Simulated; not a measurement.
# Ca2CuO3, HSE06: a self-consistent calculation at fixed positions

Program: an electronic-structure code (development build), plane waves with its own PAW datasets. The cell is strained, with displaced atoms. It was generated, and needn't be a real material.

## Input

Lengths are in Å, energies in eV and positions fractional. Keys for the starting density, mixing and convergence are left out.

```yaml
crystal:
  lattice:
    - [0.002209, -0.001099, 3.340802]
    - [-0.011402, -3.866186, 0.001275]
    - [6.26272, 1.952107, -1.666889]
  atoms:
    - { symbol: Ca, position: [0.622926, 0.180542, 0.311654] }
    - { symbol: Ca, position: [0.374551, 0.877879, 0.727695] }
    - { symbol: Cu, position: [0.992513, 0.482691, 0.992478], spin: 1.0 }
    - { symbol: O, position: [0.865561, 0.376962, 0.679987] }
    - { symbol: O, position: [0.090488, 0.657202, 0.305076] }
    - { symbol: O, position: [0.035185, 0.977108, 0.008751] }
kpoints:
  mp_grid: { grid: [3, 3, 2], shift: [0, 0, 0] }
magnetization:
  spin_polarized: true
scf:
  occupations: { method: gaussian, width: 0.1557 }
hamiltonian:
  pseudopotentials: { kind: paw }
  xc: hse06
basis:
  ecutwfc: 420
```

## Result

The hybrid ran on the mesh above. Its free energy and density were then corrected to a 6×5×3 mesh, by adding the change that a PBE run showed between the two meshes.

- Free energy: -11965.8780 eV per cell, -1994.3130 eV per atom (its zero depends on the PAW datasets)
- Valence electrons: 57
- k-points at the start of the run: 10
- Spin: collinear
- Total spin moment of the cell: about 0.1 μB

Electrons near each atom are the smooth valence density's integral over a sphere (radii in Å: Ca 1.40, Cu 1.40, O 0.95). The spheres may overlap, only waves up to 11 Å⁻¹ are summed, and the values aren't ionic charges. The spin moments are the program's own, from other spheres that don't overlap.

| Atom | Electrons | Spin moment, μB |
|---|---|---|
| Ca 1 | 8.50 | 0.00 |
| Ca 2 | 8.46 | 0.00 |
| Cu 3 | 19.17 | 0.25 |
| O 4 | 5.66 | 0.02 |
| O 5 | 5.64 | 0.03 |
| O 6 | 5.72 | 0.05 |

Long-wave Fourier components of the smooth valence density, as its integral over the cell times exp(-iG·r), in electrons:

| h k l | d, Å | Re | Im |
|---|---|---|---|
| 0 0 1 | 6.258 | 14.6 | 0.81 |
| 0 1 -1 | 3.700 | -7.06 | 0.29 |
| 0 1 0 | 3.688 | -9.53 | -1.68 |
| 1 0 0 | 3.229 | 18.3 | 0.61 |
| 1 0 -1 | 3.227 | 16.7 | -1.32 |
| 0 0 2 | 3.129 | 2.87 | 2.76 |
| 0 1 -2 | 2.844 | -11.0 | -1.50 |
| 0 1 1 | 2.827 | -10.7 | 0.72 |
| 1 0 1 | 2.609 | 18.7 | -2.16 |
| 1 0 -2 | 2.606 | 18.7 | 0.95 |
| 1 1 -1 | 2.529 | -26.2 | -0.95 |
| 1 -1 0 | 2.527 | -26.5 | -4.30 |
| 1 -1 1 | 2.347 | -6.97 | -0.81 |
| 1 1 -2 | 2.347 | -0.70 | -0.77 |

A later search on this cell and these settings reached a lower state, so the state above isn't the ground state.
